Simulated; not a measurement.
# S8RuFeCr4, r2SCAN: a self-consistent calculation at fixed positions

Program: an electronic-structure code (development build), plane waves with its own PAW datasets. The cell is a known structure type with other elements put in, then strained and with its atoms displaced. It was generated, and needn't be a real material.

## Input

Lengths are in Å, energies in eV and positions fractional. Keys for the starting density, mixing and convergence are left out.

```yaml
crystal:
  lattice:
    - [0.029318, 4.954896, 4.762085]
    - [4.744634, -0.01748, 4.808883]
    - [4.80279, 5.05985, -0.075636]
  atoms:
    - { symbol: S, position: [0.679888, 0.541815, 0.627622] }
    - { symbol: S, position: [0.208545, 0.624879, 0.593554] }
    - { symbol: S, position: [0.646179, 0.64912, 0.137321] }
    - { symbol: S, position: [0.631561, 0.154788, 0.592655] }
    - { symbol: S, position: [0.119732, 0.094594, 0.124827] }
    - { symbol: S, position: [0.623585, 0.167759, 0.138291] }
    - { symbol: S, position: [0.11485, 0.157937, 0.622787] }
    - { symbol: S, position: [0.181132, 0.566352, 0.086239] }
    - { symbol: Ru, position: [0.769876, 0.755275, 0.763387] }
    - { symbol: Fe, position: [0.98104, 0.016968, 0.984833] }
    - { symbol: Cr, position: [0.349877, 0.382302, 0.392888] }
    - { symbol: Cr, position: [0.894658, 0.352503, 0.386337] }
    - { symbol: Cr, position: [0.387906, 0.388889, 0.829568] }
    - { symbol: Cr, position: [0.408969, 0.854048, 0.3267] }
kpoints:
  mp_grid: { grid: [3, 3, 3], shift: [0.5, 0.5, 0.5] }
magnetization:
  spin_polarized: false
scf:
  occupations: { method: fermi_dirac, width: 0.02 }
  lower_state_search: "off"
hamiltonian:
  pseudopotentials: { kind: paw }
  xc: r2scan
basis:
  ecutwfc: 500
```

## Result

- Free energy: -31153.8329 eV per cell, -2225.2738 eV per atom (its zero depends on the PAW datasets)
- Energy extrapolated to zero smearing: -31153.8222 eV per cell
- Valence electrons: 136
- k-points at the start of the run: 14
- Spin: not polarised

Electrons near each atom are the smooth valence density's integral over a sphere (radii in Å: S 1.32, Ru 1.40, Fe 1.40, Cr 1.40). The spheres may overlap, only waves up to 11 Å⁻¹ are summed, and the values aren't ionic charges.

| Atom | Electrons |
|---|---|
| S 1 | 5.66 |
| S 2 | 5.89 |
| S 3 | 6.06 |
| S 4 | 5.69 |
| S 5 | 5.55 |
| S 6 | 5.62 |
| S 7 | 5.66 |
| S 8 | 5.55 |
| Ru 9 | 15.30 |
| Fe 10 | 16.50 |
| Cr 11 | 13.79 |
| Cr 12 | 13.92 |
| Cr 13 | 14.14 |
| Cr 14 | 14.03 |

Long-wave Fourier components of the smooth valence density, as its integral over the cell times exp(-iG·r), in electrons:

| h k l | d, Å | Re | Im |
|---|---|---|---|
| 0 0 1 | 5.705 | -4.22 | -1.83 |
| 0 1 0 | 5.615 | -7.13 | -8.43 |
| 1 1 1 | 5.590 | -9.78 | 4.35 |
| 1 0 0 | 5.547 | -2.42 | -2.10 |
| 1 0 1 | 5.014 | 0.50 | 6.07 |
| 1 1 0 | 4.822 | 5.11 | 1.56 |
| 0 1 1 | 4.758 | 10.8 | 2.46 |
| 0 1 -1 | 3.520 | 23.3 | 9.38 |
| 1 1 2 | 3.483 | 21.4 | 0.87 |
| 2 1 1 | 3.433 | 23.2 | 0.50 |
| 1 -1 0 | 3.421 | 23.4 | 10.5 |
| 1 0 -1 | 3.397 | 21.8 | 0.09 |
| 1 2 1 | 3.377 | 23.3 | -14.8 |
| 1 0 2 | 3.036 | 28.2 | -12.4 |

This state isn't known to be the ground state.
